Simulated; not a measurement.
# Cr8, a composed functional: a self-consistent calculation at fixed positions

Program: an electronic-structure code (development build), plane waves with its own PAW datasets. The cell is strained, with displaced atoms. It was generated, and needn't be a real material.

## Input

Lengths are in Å, energies in eV and positions fractional. Keys for the starting density, mixing and convergence are left out.

```yaml
crystal:
  lattice:
    - [-1.08087, 1.583673, 4.418073]
    - [3.013579, -2.881989, 3.134209]
    - [4.285839, 1.632384, -1.141185]
  atoms:
    - { symbol: Cr, position: [0.99081, 0.000817, 0.949016] }
    - { symbol: Cr, position: [0.001849, 0.482335, 0.98096] }
    - { symbol: Cr, position: [0.460536, 0.47882, 0.500548] }
    - { symbol: Cr, position: [0.504826, 0.241247, 0.976976] }
    - { symbol: Cr, position: [0.487801, 0.988187, 0.482605] }
    - { symbol: Cr, position: [0.520872, 0.763335, 0.000341] }
    - { symbol: Cr, position: [0.03238, 0.761515, 0.483411] }
    - { symbol: Cr, position: [0.99021, 0.231424, 0.476335] }
kpoints:
  mp_grid: { grid: [4, 4, 4], shift: [0.5, 0.0, 0.5] }
magnetization:
  spin_polarized: false
scf:
  occupations: { method: fermi_dirac }
  lower_state_search: "off"
hamiltonian:
  pseudopotentials: { kind: paw }
  xc: { exchange: { rpw86: 0.34, rpbe: 0.66 }, correlation: lda }
basis:
  ecutwfc: 420
```

## Result

- Free energy: -27308.2614 eV per cell, -3413.5327 eV per atom (its zero depends on the PAW datasets)
- Energy extrapolated to zero smearing: -27308.1151 eV per cell
- Valence electrons: 112
- k-points at the start of the run: 32
- Spin: not polarised

Electrons near each atom are the smooth valence density's integral over a sphere (radii in Å: Cr 1.40). The spheres may overlap, only waves up to 11 Å⁻¹ are summed, and the values aren't ionic charges.

| Atom | Electrons |
|---|---|
| Cr 1 | 13.73 |
| Cr 2 | 13.59 |
| Cr 3 | 13.79 |
| Cr 4 | 13.76 |
| Cr 5 | 13.65 |
| Cr 6 | 13.62 |
| Cr 7 | 13.77 |
| Cr 8 | 13.72 |

Long-wave Fourier components of the smooth valence density, as its integral over the cell times exp(-iG·r), in electrons:

| h k l | d, Å | Re | Im |
|---|---|---|---|
| 0 1 0 | 4.854 | 4.06 | -2.05 |
| 1 0 0 | 4.336 | 0.21 | -2.93 |
| 0 0 1 | 4.305 | -0.53 | 2.50 |
| 1 1 0 | 3.915 | 1.70 | 1.94 |
| 1 0 -1 | 3.861 | -0.01 | 5.70 |
| 0 1 1 | 3.803 | 0.43 | 0.10 |
| 1 1 -1 | 3.066 | -4.41 | -4.75 |
| 1 -1 -1 | 2.980 | -1.48 | -2.08 |
| 0 1 -1 | 2.844 | -1.93 | -1.15 |
| 1 -1 0 | 2.817 | -1.02 | 2.78 |
| 1 1 1 | 2.752 | -7.92 | 0.06 |
| 1 0 1 | 2.607 | -0.71 | 6.96 |
| 1 2 0 | 2.483 | 1.52 | -5.14 |
| 0 2 1 | 2.431 | -0.53 | 3.05 |

This state isn't known to be the ground state.
